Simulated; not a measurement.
# Br4Be2SrO6GeTe, r2SCAN: a self-consistent calculation at fixed positions

Program: an electronic-structure code (development build), plane waves with its own PAW datasets. The cell is a stack of two films. It was generated, and needn't be a real material.

## Input

Lengths are in Å, energies in eV and positions fractional. Keys for the starting density, mixing and convergence are left out.

```yaml
crystal:
  lattice:
    - [6.802426, -0.014686, 0.006161]
    - [-2.007472, 4.760358, 0.037935]
    - [0.008012, 0.073608, 8.995443]
  atoms:
    - { symbol: Br, position: [0.759247, 0.837911, 0.462909] }
    - { symbol: Br, position: [0.211039, 0.572619, 0.356875] }
    - { symbol: Br, position: [0.95997, 0.940671, 0.058973] }
    - { symbol: Br, position: [0.575265, 0.254663, 0.237668] }
    - { symbol: Be, position: [0.485856, 0.957633, 0.413477] }
    - { symbol: Be, position: [0.481187, 0.454838, 0.405825] }
    - { symbol: Sr, position: [0.626448, 0.806842, 0.777682] }
    - { symbol: O, position: [0.959766, 0.171394, 0.755752] }
    - { symbol: O, position: [0.05847, 0.71181, 0.662523] }
    - { symbol: O, position: [0.823568, 0.529668, 0.899965] }
    - { symbol: O, position: [0.188066, 0.894068, 0.906618] }
    - { symbol: O, position: [0.280227, 0.449697, 0.807415] }
    - { symbol: O, position: [0.435632, 0.086663, 0.657715] }
    - { symbol: Ge, position: [0.062013, 0.519237, 0.845051] }
    - { symbol: Te, position: [0.188532, 0.089174, 0.71688] }
kpoints:
  mp_grid: { grid: [3, 4, 2], shift: [0.0, 0.0, 0.5] }
magnetization:
  spin_polarized: false
scf:
  occupations: { method: fermi_dirac }
  lower_state_search: "off"
hamiltonian:
  pseudopotentials: { kind: paw }
  xc: r2scan
basis:
  ecutwfc: 500
```

## Result

- Free energy: -29619.8813 eV per cell, -1974.6588 eV per atom (its zero depends on the PAW datasets)
- Energy extrapolated to zero smearing: -29619.8021 eV per cell
- Valence electrons: 108
- k-points at the start of the run: 12
- Spin: not polarised

Electrons near each atom are the smooth valence density's integral over a sphere (radii in Å: Br 1.40, Be 1.31, Sr 1.40, O 0.95, Ge 1.40, Te 1.40). The spheres may overlap, only waves up to 11 Å⁻¹ are summed, and the values aren't ionic charges.

| Atom | Electrons |
|---|---|
| Br 1 | 6.20 |
| Br 2 | 6.15 |
| Br 3 | 6.05 |
| Br 4 | 6.20 |
| Be 5 | 1.98 |
| Be 6 | 2.02 |
| Sr 7 | 8.10 |
| O 8 | 5.97 |
| O 9 | 5.84 |
| O 10 | 5.72 |
| O 11 | 5.78 |
| O 12 | 5.99 |
| O 13 | 5.81 |
| Ge 14 | 15.16 |
| Te 15 | 15.74 |

Long-wave Fourier components of the smooth valence density, as its integral over the cell times exp(-iG·r), in electrons:

| h k l | d, Å | Re | Im |
|---|---|---|---|
| 0 0 1 | 8.995 | 5.16 | 45.2 |
| 1 0 0 | 6.262 | 19.8 | -16.2 |
| 1 0 1 | 5.159 | 30.1 | 19.5 |
| 1 0 -1 | 5.120 | -3.92 | -18.0 |
| 1 -1 0 | 4.795 | 0.38 | -6.17 |
| 0 1 0 | 4.755 | 3.54 | 4.91 |
| 0 0 2 | 4.497 | -28.8 | 16.6 |
| 1 -1 -1 | 4.250 | -4.60 | -4.28 |
| 0 1 1 | 4.233 | -8.67 | 4.33 |
| 1 -1 1 | 4.213 | -2.39 | -1.60 |
| 0 1 -1 | 4.176 | -7.26 | -2.74 |
| 1 0 2 | 3.667 | -0.08 | 20.5 |
| 1 0 -2 | 3.639 | -1.72 | 6.34 |
| 1 -1 -2 | 3.298 | 11.5 | 5.96 |

This state isn't known to be the ground state.
